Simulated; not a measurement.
# Co2TaGa, a composed functional: a self-consistent calculation at fixed positions

Program: an electronic-structure code (development build), plane waves with its own PAW datasets. The cell is disordered. It was generated, and needn't be a real material.

## Input

Lengths are in Å, energies in eV and positions fractional. Keys for the starting density, mixing and convergence are left out.

```yaml
crystal:
  lattice:
    - [3.679325, -0.163373, -0.176273]
    - [0.40004, 3.882872, -0.336823]
    - [0.463662, 0.191642, 4.036769]
  atoms:
    - { symbol: Co, position: [0.719586, 0.77218, 0.505911] }
    - { symbol: Co, position: [0.648574, 0.144064, 0.967173] }
    - { symbol: Ta, position: [0.191069, 0.241039, 0.478956] }
    - { symbol: Ga, position: [0.983873, 0.624719, 0.987914] }
kpoints:
  mp_grid: { grid: [5, 5, 5], shift: [0.0, 0.5, 0.5] }
magnetization:
  spin_polarized: false
scf:
  occupations: { method: fermi_dirac }
  lower_state_search: "off"
hamiltonian:
  pseudopotentials: { kind: paw }
  xc:
    exchange: { pbe: { weight: 1.0, kappa: 0.622, mu: 0.2593 } }
    correlation: { pbe: { weight: 1.0, beta: 0.063 } }
basis:
  ecutwfc: 420
```

## Result

- Free energy: -24053.6917 eV per cell, -6013.4229 eV per atom (its zero depends on the PAW datasets)
- Energy extrapolated to zero smearing: -24053.6095 eV per cell
- Valence electrons: 60
- k-points at the start of the run: 63
- Spin: not polarised

Electrons near each atom are the smooth valence density's integral over a sphere (radii in Å: Co 1.39, Ta 1.40, Ga 1.40). The spheres may overlap, only waves up to 11 Å⁻¹ are summed, and the values aren't ionic charges.

| Atom | Electrons |
|---|---|
| Co 1 | 17.02 |
| Co 2 | 16.94 |
| Ta 3 | 11.19 |
| Ga 4 | 12.59 |

Long-wave Fourier components of the smooth valence density, as the integral over the cell of the density times exp(-iG·r), in electrons:

| h k l | d, Å | Re | Im |
|---|---|---|---|
| 0 0 1 | 4.058 | 1.52 | 3.12 |
| 0 1 0 | 3.909 | 3.87 | 1.72 |
| 1 0 0 | 3.672 | 2.08 | 18.3 |
| 0 1 -1 | 2.860 | -1.16 | -10.5 |
| 1 0 1 | 2.817 | -1.55 | 2.86 |
| 0 1 1 | 2.772 | -0.59 | -8.25 |
| 1 1 0 | 2.766 | -21.0 | 14.1 |
| 1 0 -1 | 2.637 | 4.83 | 4.76 |
| 1 -1 0 | 2.595 | -0.85 | -0.70 |
| 1 1 1 | 2.316 | 8.85 | 17.6 |
| 1 1 -1 | 2.256 | 13.9 | 16.7 |
| 1 -1 1 | 2.256 | -28.6 | -12.9 |
| 1 -1 -1 | 2.122 | -27.8 | -7.14 |
| 0 0 2 | 2.029 | 28.8 | 5.15 |

This state isn't known to be the ground state. Spin polarisation was switched off, and a magnetic state may lie much lower.
